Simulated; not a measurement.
# Cd3Nb, PBE: a self-consistent calculation at fixed positions

Program: an electronic-structure code (development build), plane waves with its own PAW datasets. The cell is a crystal's, with a point defect. It was generated, and needn't be a real material.

## Input

Lengths are in Å, energies in eV and positions fractional. Keys for the starting density, mixing and convergence are left out.

```yaml
crystal:
  lattice:
    - [4.318618, 0.035789, 0.155358]
    - [0.035789, 4.412672, -0.008935]
    - [0.155358, -0.008935, 4.172603]
  atoms:
    - { symbol: Cd, position: [0.00212, 0.519953, 0.514597] }
    - { symbol: Nb, position: [0.496575, 0.018202, 0.504091] }
    - { symbol: Cd, position: [0.495748, 0.489617, 0.994298] }
    - { symbol: Cd, position: [0.003421, 0.002835, 0.992229] }
kpoints:
  mp_grid: { grid: [4, 4, 4], shift: [0.0, 0.0, 0.0] }
magnetization:
  spin_polarized: false
scf:
  occupations: { method: fermi_dirac }
  lower_state_search: "off"
hamiltonian:
  pseudopotentials: { kind: paw }
  xc: pbe
basis:
  ecutwfc: 420
```

## Result

- Free energy: -29314.9313 eV per cell, -7328.7328 eV per atom (its zero depends on the PAW datasets)
- Energy extrapolated to zero smearing: -29314.9073 eV per cell
- Valence electrons: 73
- k-points at the start of the run: 36
- Spin: not polarised

Electrons near each atom are the smooth valence density's integral over a sphere (radii in Å: Cd 1.40, Nb 1.40). The spheres may overlap, only waves up to 11 Å⁻¹ are summed, and the values aren't ionic charges.

| Atom | Electrons |
|---|---|
| Cd 1 | 18.87 |
| Nb 2 | 11.13 |
| Cd 3 | 18.89 |
| Cd 4 | 18.90 |

Long-wave Fourier components of the smooth valence density, as the integral over the cell of the density times exp(-iG·r), in electrons:

| h k l | d, Å | Re | Im |
|---|---|---|---|
| 0 1 0 | 4.412 | -6.85 | -0.39 |
| 1 0 0 | 4.309 | 6.97 | -1.20 |
| 0 0 1 | 4.164 | 7.02 | 3.06 |
| 1 0 1 | 3.111 | -6.72 | 0.93 |
| 1 1 0 | 3.109 | 6.92 | 3.28 |
| 1 -1 0 | 3.058 | 6.96 | -3.04 |
| 0 1 -1 | 3.036 | 6.81 | -1.16 |
| 0 1 1 | 3.021 | 6.63 | -2.91 |
| 1 0 -1 | 2.891 | -6.79 | -1.52 |
| 1 1 1 | 2.552 | 40.6 | -1.74 |
| 1 -1 1 | 2.532 | 40.7 | 1.33 |
| 1 1 -1 | 2.434 | 39.1 | -1.24 |
| 1 -1 -1 | 2.402 | 38.3 | 1.65 |
| 0 2 0 | 2.206 | 34.8 | -2.58 |

This state isn't known to be the ground state.
